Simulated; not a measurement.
# Ir2Nb2, HSE06: a self-consistent calculation at fixed positions

Program: an electronic-structure code (development build), plane waves with its own PAW datasets. The cell is strained, with displaced atoms. It was generated, and needn't be a real material.

## Input

Lengths are in Å, energies in eV and positions fractional. Keys for the starting density, mixing and convergence are left out.

```yaml
crystal:
  lattice:
    - [3.995277, -0.117807, -0.120496]
    - [-0.117807, 4.127188, 0.08525]
    - [-0.115589, 0.081779, 4.049561]
  atoms:
    - { symbol: Ir, position: [0.977244, 0.93695, 0.029087] }
    - { symbol: Nb, position: [0.019879, 0.453779, 0.444846] }
    - { symbol: Nb, position: [0.456301, 0.957769, 0.539068] }
    - { symbol: Ir, position: [0.469892, 0.430368, 0.999137] }
kpoints:
  mp_grid: { grid: [4, 3, 3], shift: [0, 0, 0] }
magnetization:
  spin_polarized: false
scf:
  occupations: { method: fermi_dirac, width: 0.0168 }
hamiltonian:
  pseudopotentials: { kind: paw }
  xc: hse06
basis:
  ecutwfc: 420
```

## Result

The hybrid ran on the mesh above. Its free energy and density were then corrected to a 5×5×5 mesh, by adding the change that a PBE run showed between the two meshes.

- Free energy: -32984.0508 eV per cell, -8246.0127 eV per atom (its zero depends on the PAW datasets)
- Valence electrons: 60
- k-points at the start of the run: 19
- Spin: not polarised

Electrons near each atom are the smooth valence density's integral over a sphere (radii in Å: Ir 1.40, Nb 1.40). The spheres may overlap, only waves up to 11 Å⁻¹ are summed, and the values aren't ionic charges.

| Atom | Electrons |
|---|---|
| Ir 1 | 16.14 |
| Nb 2 | 11.51 |
| Nb 3 | 11.40 |
| Ir 4 | 16.13 |

Long-wave Fourier components of the smooth valence density, as its integral over the cell times exp(-iG·r), in electrons:

| h k l | d, Å | Re | Im |
|---|---|---|---|
| 0 1 0 | 4.120 | 0.26 | -0.70 |
| 0 0 1 | 4.042 | 8.01 | -3.10 |
| 1 0 0 | 3.986 | 0.37 | -4.08 |
| 1 -1 0 | 2.949 | 6.35 | -2.27 |
| 0 1 1 | 2.942 | -0.57 | 1.70 |
| 1 0 -1 | 2.922 | -0.50 | 7.66 |
| 0 1 -1 | 2.832 | 0.14 | -2.27 |
| 1 1 0 | 2.787 | 4.08 | 6.03 |
| 1 0 1 | 2.760 | 0.32 | -3.33 |
| 1 -1 -1 | 2.465 | 24.4 | -4.83 |
| 1 1 -1 | 2.310 | 19.1 | 11.3 |
| 1 -1 1 | 2.307 | 22.7 | -6.17 |
| 1 1 1 | 2.280 | 20.5 | 10.1 |
| 0 2 0 | 2.060 | 14.5 | 12.9 |

This state isn't known to be the ground state.
